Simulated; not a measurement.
# Co16N7, r2SCAN +U: a self-consistent calculation at fixed positions

Program: an electronic-structure code (development build), plane waves with its own PAW datasets. The cell is a crystal's, with a point defect. It was generated, and needn't be a real material.

## Input

Lengths are in Å, energies in eV and positions fractional. Keys for the starting density, mixing and convergence are left out.

```yaml
crystal:
  lattice:
    - [2.911241, 4.583541, -4.250984]
    - [-2.722535, 4.290412, 4.064174]
    - [2.803556, -0.029647, 4.148822]
  atoms:
    - { symbol: Co, position: [0.845031, 0.475063, 0.629655] }
    - { symbol: Co, position: [0.330465, 0.989552, 0.620263] }
    - { symbol: Co, position: [0.11064, 0.219896, 0.139521] }
    - { symbol: Co, position: [0.590131, 0.722463, 0.134942] }
    - { symbol: Co, position: [0.770635, 0.409662, 0.1441] }
    - { symbol: Co, position: [0.253257, 0.905995, 0.117339] }
    - { symbol: Co, position: [0.018699, 0.154569, 0.629443] }
    - { symbol: Co, position: [0.512414, 0.653533, 0.609812] }
    - { symbol: Co, position: [0.400856, 0.275159, 0.892608] }
    - { symbol: Co, position: [0.901337, 0.783771, 0.858686] }
    - { symbol: Co, position: [0.664931, 0.018909, 0.374976] }
    - { symbol: Co, position: [0.156338, 0.532965, 0.365561] }
    - { symbol: Co, position: [0.479701, 0.349246, 0.364885] }
    - { symbol: Co, position: [0.968708, 0.852328, 0.358166] }
    - { symbol: Co, position: [0.726584, 0.100595, 0.868136] }
    - { symbol: Co, position: [0.229775, 0.61161, 0.873974] }
    - { symbol: "N", position: [0.014815, 0.016624, 0.993105] }
    - { symbol: "N", position: [0.491382, 0.484208, 0.000291] }
    - { symbol: "N", position: [0.254129, 0.772735, 0.504256] }
    - { symbol: "N", position: [0.244436, 0.252443, 0.51954] }
    - { symbol: "N", position: [0.739788, 0.749542, 0.504418] }
    - { symbol: "N", position: [0.501421, 0.000528, 0.002953] }
    - { symbol: "N", position: [0.99253, 0.494164, 0.997277] }
kpoints:
  mp_grid: { grid: [3, 3, 4], shift: [0.5, 0.0, 0.5] }
magnetization:
  spin_polarized: false
scf:
  occupations: { method: methfessel_paxton, width: 0.013 }
  lower_state_search: "off"
hamiltonian:
  pseudopotentials: { kind: paw }
  xc: r2scan
  hubbard:
    projectors: all-electron-ortho-atomic
    sites: [{ species: Co, l: d, u_eff: 5.05 }]
basis:
  ecutwfc: 500
```

## Result

- Free energy: -84729.6986 eV per cell, -3683.8999 eV per atom (its zero depends on the PAW datasets)
- Energy extrapolated to zero smearing: -84729.6986 eV per cell
- Valence electrons: 307
- k-points at the start of the run: 18
- Spin: not polarised

Electrons near each atom are the smooth valence density's integral over a sphere (radii in Å: Co 1.39, N 1.02). The spheres may overlap, only waves up to 11 Å⁻¹ are summed, and the values aren't ionic charges.

| Atom | Electrons |
|---|---|
| Co 1 | 17.40 |
| Co 2 | 18.42 |
| Co 3 | 18.19 |
| Co 4 | 17.86 |
| Co 5 | 17.42 |
| Co 6 | 18.04 |
| Co 7 | 17.84 |
| Co 8 | 17.76 |
| Co 9 | 18.45 |
| Co 10 | 17.83 |
| Co 11 | 17.54 |
| Co 12 | 17.72 |
| Co 13 | 17.47 |
| Co 14 | 17.61 |
| Co 15 | 17.30 |
| Co 16 | 17.64 |
| N 17 | 5.53 |
| N 18 | 5.50 |
| N 19 | 5.42 |
| N 20 | 5.34 |
| N 21 | 5.37 |
| N 22 | 5.22 |
| N 23 | 5.19 |

Eigenvalues of the Hubbard occupation matrices (for one spin):

- Co 1 3d: 0.31 0.82 0.90 0.94 0.97
- Co 2 3d: 0.49 0.68 0.88 0.93 0.94
- Co 3 3d: 0.47 0.73 0.86 0.94 0.95
- Co 4 3d: 0.40 0.77 0.88 0.93 0.95
- Co 5 3d: 0.54 0.71 0.86 0.93 0.96
- Co 6 3d: 0.44 0.77 0.87 0.92 0.94
- Co 7 3d: 0.46 0.73 0.90 0.93 0.95
- Co 8 3d: 0.44 0.74 0.89 0.93 0.95
- Co 9 3d: 0.53 0.66 0.86 0.93 0.95
- Co 10 3d: 0.40 0.79 0.90 0.92 0.94
- Co 11 3d: 0.36 0.81 0.87 0.95 0.96
- Co 12 3d: 0.33 0.82 0.90 0.93 0.94
- Co 13 3d: 0.39 0.75 0.91 0.94 0.96
- Co 14 3d: 0.39 0.81 0.89 0.93 0.94
- Co 15 3d: 0.37 0.84 0.89 0.93 0.95
- Co 16 3d: 0.37 0.79 0.90 0.92 0.95

Long-wave Fourier components of the smooth valence density, as its integral over the cell times exp(-iG·r), in electrons:

| h k l | d, Å | Re | Im |
|---|---|---|---|
| 1 0 0 | 6.615 | 1.70 | -6.60 |
| 0 1 0 | 6.240 | 2.70 | 4.05 |
| 1 -1 0 | 4.656 | 10.1 | -2.50 |
| 0 0 1 | 4.648 | 2.93 | -4.08 |
| 1 1 0 | 4.431 | 3.17 | -0.69 |
| 1 0 -1 | 4.365 | -0.83 | -3.37 |
| 0 1 1 | 4.293 | 0.94 | -2.06 |
| 1 -1 -1 | 4.150 | -2.23 | -0.54 |
| 1 0 1 | 3.414 | -0.22 | 1.50 |
| 0 1 -1 | 3.339 | 0.35 | -7.67 |
| 2 0 0 | 3.308 | -3.91 | -0.80 |
| 1 1 1 | 3.225 | 4.03 | 3.99 |
| 1 1 -1 | 3.189 | 3.60 | 3.74 |
| 0 2 0 | 3.120 | 4.16 | -1.99 |

This state isn't known to be the ground state.
